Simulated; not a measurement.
# O2KCr, a composed functional: a self-consistent calculation at fixed positions

Program: an electronic-structure code (development build), plane waves with its own PAW datasets. The cell is a known structure type with other elements put in, at an estimated volume. It was generated, and needn't be a real material.

## Input

Lengths are in Å, energies in eV and positions fractional. Keys for the starting density, mixing and convergence are left out.

```yaml
crystal:
  lattice:
    - [3.385428, 0.0, 0.0]
    - [-1.692714, 2.931867, 0.0]
    - [0.0, -1.954574, 5.613638]
  atoms:
    - { symbol: O, position: [0.2416, 0.4832, 0.7248] }
    - { symbol: O, position: [0.7584, 0.5168, 0.2752] }
    - { symbol: K, position: [0.0, 0.0, 0.0] }
    - { symbol: Cr, position: [0.5, 0.0, 0.5], spin: 3.0 }
kpoints:
  mp_grid: { grid: [4, 4, 2], shift: [0, 0, 0] }
magnetization:
  spin_polarized: true
scf:
  occupations: { method: fermi_dirac }
hamiltonian:
  pseudopotentials: { kind: paw }
  xc:
    exchange: pbe
    correlation: pbe
    exx: { coeff: 0.208, omega: 0.146 }
basis:
  ecutwfc: 420
```

## Result

The hybrid ran on the mesh above. Its free energy and density were then corrected to a 6×6×3 mesh, by adding the change that a PBE run showed between the two meshes.

- Free energy: -6050.2761 eV per cell, -1512.5690 eV per atom (its zero depends on the PAW datasets)
- Valence electrons: 35
- k-points at the start of the run: 14
- Spin: collinear
- Total spin moment of the cell: about 3.0 μB

Electrons near each atom are the smooth valence density's integral over a sphere (radii in Å: O 0.95, K 1.40, Cr 1.40). The spheres may overlap, only waves up to 11 Å⁻¹ are summed, and the values aren't ionic charges. The spin moments are the program's own, from other spheres that don't overlap.

| Atom | Electrons | Spin moment, μB |
|---|---|---|
| O 1 | 5.57 | -0.16 |
| O 2 | 5.57 | -0.16 |
| K 3 | 8.05 | -0.01 |
| Cr 4 | 12.65 | 2.93 |

Long-wave Fourier components of the smooth valence density, as its integral over the cell times exp(-iG·r), in electrons:

| h k l | d, Å | Re | Im |
|---|---|---|---|
| 0 0 1 | 5.614 | -6.43 | 0.00 |
| 0 1 -1 | 2.888 | -3.58 | 0.00 |
| 1 0 0 | 2.888 | -3.58 | 0.00 |
| 1 -1 0 | 2.888 | -3.58 | 0.00 |
| 0 0 2 | 2.807 | 5.40 | 0.00 |
| 0 1 0 | 2.769 | 4.94 | 0.00 |
| 1 0 -1 | 2.769 | 4.94 | 0.00 |
| 1 -1 1 | 2.769 | 4.94 | 0.00 |
| 1 0 1 | 2.406 | 19.2 | 0.00 |
| 0 1 -2 | 2.406 | 19.2 | 0.00 |
| 1 -1 -1 | 2.406 | 19.2 | 0.00 |
| 0 1 1 | 2.211 | -2.05 | 0.00 |
| 1 0 -2 | 2.211 | -2.05 | 0.00 |
| 1 -1 2 | 2.211 | -2.05 | 0.00 |

This state isn't known to be the ground state.
